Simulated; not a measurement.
# STh, a composed functional: a self-consistent calculation at fixed positions

Program: an electronic-structure code (development build), plane waves with its own PAW datasets. The cell is a known structure type with other elements put in, at an estimated volume. It was generated, and needn't be a real material.

## Input

Lengths are in Å, energies in eV and positions fractional. Keys for the starting density, mixing and convergence are left out.

```yaml
crystal:
  lattice:
    - [0.0, 2.912324, 2.912324]
    - [2.912324, 0.0, 2.912324]
    - [2.912324, 2.912324, 0.0]
  atoms:
    - { symbol: S, position: [0.5, 0.5, 0.5] }
    - { symbol: Th, position: [0.0, 0.0, 0.0] }
kpoints:
  mp_grid: { grid: [5, 5, 5], shift: [0.0, 0.0, 0.0] }
magnetization:
  spin_polarized: false
scf:
  occupations: { method: fermi_dirac }
  lower_state_search: "off"
hamiltonian:
  pseudopotentials: { kind: paw }
  xc:
    exchange: { pbe: { weight: 1.0, kappa: 0.684, mu: 0.228 } }
    correlation: pbe
basis:
  ecutwfc: 420
```

## Result

- Free energy: -14150.0163 eV per cell, -7075.0081 eV per atom (its zero depends on the PAW datasets)
- Energy extrapolated to zero smearing: -14149.9805 eV per cell
- Valence electrons: 18
- k-points at the start of the run: 10
- Spin: not polarised

Electrons near each atom are the smooth valence density's integral over a sphere (radii in Å: S 1.32, Th 1.40). The spheres may overlap, only waves up to 11 Å⁻¹ are summed, and the values aren't ionic charges.

| Atom | Electrons |
|---|---|
| S 1 | 5.50 |
| Th 2 | 8.57 |

Long-wave Fourier components of the smooth valence density, as its integral over the cell times exp(-iG·r), in electrons:

| h k l | d, Å | Re | Im |
|---|---|---|---|
| 0 0 1 | 3.363 | 1.58 | 0.00 |
| 0 1 0 | 3.363 | 1.58 | 0.00 |
| 1 0 0 | 3.363 | 1.58 | 0.00 |
| 1 1 1 | 3.363 | 1.58 | 0.00 |
| 0 1 1 | 2.912 | 6.04 | 0.00 |
| 1 0 1 | 2.912 | 6.04 | 0.00 |
| 1 1 0 | 2.912 | 6.04 | 0.00 |
| 0 1 -1 | 2.059 | 2.16 | 0.00 |
| 1 0 -1 | 2.059 | 2.16 | 0.00 |
| 1 1 2 | 2.059 | 2.16 | 0.00 |
| 1 -1 0 | 2.059 | 2.16 | 0.00 |
| 1 2 1 | 2.059 | 2.16 | 0.00 |
| 2 1 1 | 2.059 | 2.16 | 0.00 |
| 0 1 2 | 1.756 | 0.10 | 0.00 |

This state isn't known to be the ground state.
